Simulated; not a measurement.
# Pt2Si2La, a composed functional: a self-consistent calculation at fixed positions

Program: an electronic-structure code (development build), plane waves with its own PAW datasets. The cell is a crystal's, with a point defect. It was generated, and needn't be a real material.

## Input

Lengths are in Å, energies in eV and positions fractional. Keys for the starting density, mixing and convergence are left out.

```yaml
crystal:
  lattice:
    - [-0.000433, 4.19817, -0.000157]
    - [4.197757, -0.000433, 0.000561]
    - [2.098019, 2.099049, -4.814084]
  atoms:
    - { symbol: Pt, position: [0.419993, 0.436402, 0.225957] }
    - { symbol: Si, position: [0.612083, 0.630022, 0.796567] }
    - { symbol: Si, position: [0.752736, 0.196467, 0.480143] }
    - { symbol: Pt, position: [0.213738, 0.708877, 0.52136] }
    - { symbol: La, position: [0.986639, 0.015616, 0.969259] }
kpoints:
  mp_grid: { grid: [3, 3, 2], shift: [0, 0, 0] }
magnetization:
  spin_polarized: false
scf:
  occupations: { method: fermi_dirac }
hamiltonian:
  pseudopotentials: { kind: paw }
  xc:
    exchange: pbe
    correlation: pbe
    exx: [{ coeff: 0.172, omega: 0.972 }, { coeff: 0.076 }]
basis:
  ecutwfc: 420
```

## Result

The hybrid ran on the mesh above. Its free energy and density were then corrected to a 5×5×4 mesh, by adding the change that a PBE run showed between the two meshes.

- Free energy: -32574.0750 eV per cell, -6514.8150 eV per atom (its zero depends on the PAW datasets)
- Valence electrons: 55
- k-points at the start of the run: 10
- Spin: not polarised

Electrons near each atom are the smooth valence density's integral over a sphere (radii in Å: Pt 1.40, Si 1.40, La 1.40). The spheres may overlap, only waves up to 11 Å⁻¹ are summed, and the values aren't ionic charges.

| Atom | Electrons |
|---|---|
| Pt 1 | 17.77 |
| Si 2 | 4.39 |
| Si 3 | 3.65 |
| Pt 4 | 17.46 |
| La 5 | 8.37 |

Long-wave Fourier components of the smooth valence density, as its integral over the cell times exp(-iG·r), in electrons:

| h k l | d, Å | Re | Im |
|---|---|---|---|
| 0 0 1 | 4.814 | -6.93 | -9.05 |
| 1 0 1 | 3.848 | -5.06 | 22.3 |
| 0 1 0 | 3.848 | -10.4 | 6.66 |
| 1 0 0 | 3.848 | -4.20 | -15.5 |
| 0 1 1 | 3.848 | -2.06 | -0.46 |
| 1 -1 0 | 2.969 | 3.81 | 2.62 |
| 1 1 1 | 2.968 | 3.11 | -9.15 |
| 0 1 -1 | 2.550 | 8.60 | -17.1 |
| 1 0 2 | 2.550 | 8.46 | -1.23 |
| 1 0 -1 | 2.550 | 2.75 | -0.40 |
| 0 1 2 | 2.549 | 10.2 | 14.8 |
| 1 -1 1 | 2.527 | 14.4 | -8.79 |
| 1 1 0 | 2.527 | 16.9 | 10.9 |
| 1 -1 -1 | 2.527 | 13.1 | 9.20 |

This state isn't known to be the ground state.
